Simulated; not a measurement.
# Gd2Cs2Cd2Se6, BLYP: a self-consistent calculation at fixed positions

Program: an electronic-structure code (development build), plane waves with its own PAW datasets. The cell matches entry 4313792 of the Crystallography Open Database, at 1.018 times its volume per atom.

## Input

Lengths are in Å, energies in eV and positions fractional. Keys for the starting density, mixing and convergence are left out.

```yaml
crystal:
  lattice:
    - [4.303579, 0.0, 0.0]
    - [2.151789, -7.962687, 0.0]
    - [0.0, 0.0, -11.220447]
  atoms:
    - { symbol: Gd, position: [0.0, 0.0, 0.0] }
    - { symbol: Gd, position: [0.0, 0.0, 0.5] }
    - { symbol: Cs, position: [0.74231, 0.51538, 0.75] }
    - { symbol: Cs, position: [0.25769, 0.48462, 0.25] }
    - { symbol: Cd, position: [0.45829, 0.08342, 0.75] }
    - { symbol: Cd, position: [0.54171, 0.91658, 0.25] }
    - { symbol: Se, position: [0.37863, 0.24274, 0.95287] }
    - { symbol: Se, position: [0.62137, 0.75726, 0.45287] }
    - { symbol: Se, position: [0.62137, 0.75726, 0.04713] }
    - { symbol: Se, position: [0.37863, 0.24274, 0.54713] }
    - { symbol: Se, position: [0.0596, 0.8808, 0.75] }
    - { symbol: Se, position: [0.9404, 0.1192, 0.25] }
kpoints:
  mp_grid: { grid: [4, 3, 2], shift: [0.0, 0.5, 0.5] }
magnetization:
  spin_polarized: false
scf:
  occupations: { method: fermi_dirac, width: 0.036 }
  lower_state_search: "off"
hamiltonian:
  pseudopotentials: { kind: paw }
  xc: blyp
basis:
  ecutwfc: 420
```

## Result

- Free energy: -79509.5117 eV per cell, -6625.7926 eV per atom (its zero depends on the PAW datasets)
- Energy extrapolated to zero smearing: -79509.4679 eV per cell
- Valence electrons: 190
- k-points at the start of the run: 7
- Spin: not polarised

Electrons near each atom are the smooth valence density's integral over a sphere (radii in Å: Gd 1.40, Cs 1.40, Cd 1.40, Se 1.40). The spheres may overlap, only waves up to 11 Å⁻¹ are summed, and the values aren't ionic charges.

| Atom | Electrons |
|---|---|
| Gd 1 | 15.75 |
| Gd 2 | 15.75 |
| Cs 3 | 6.70 |
| Cs 4 | 6.70 |
| Cd 5 | 18.83 |
| Cd 6 | 18.83 |
| Se 7 | 15.06 |
| Se 8 | 15.06 |
| Se 9 | 15.06 |
| Se 10 | 15.06 |
| Se 11 | 15.11 |
| Se 12 | 15.11 |

Long-wave Fourier components of the smooth valence density, as its integral over the cell times exp(-iG·r), in electrons:

| h k l | d, Å | Re | Im |
|---|---|---|---|
| 0 1 0 | 7.963 | 74.9 | 0.00 |
| 0 1 1 | 6.494 | 13.9 | 0.00 |
| 0 1 -1 | 6.494 | -13.9 | 0.00 |
| 0 0 2 | 5.610 | 1.15 | 0.00 |
| 0 1 2 | 4.586 | -8.15 | 0.00 |
| 0 1 -2 | 4.586 | -8.15 | 0.00 |
| 1 0 0 | 4.155 | -18.5 | 0.00 |
| 1 1 0 | 4.155 | -18.5 | 0.00 |
| 0 2 0 | 3.981 | 1.31 | 0.00 |
| 1 0 1 | 3.896 | 18.5 | 0.00 |
| 1 0 -1 | 3.896 | -18.5 | 0.00 |
| 1 1 1 | 3.896 | -18.5 | 0.00 |
| 1 1 -1 | 3.896 | 18.5 | 0.00 |
| 0 2 1 | 3.752 | 4.58 | 0.00 |

A later search on this cell and these settings reached a state 1.7 meV per atom lower, so the state above isn't the ground state.
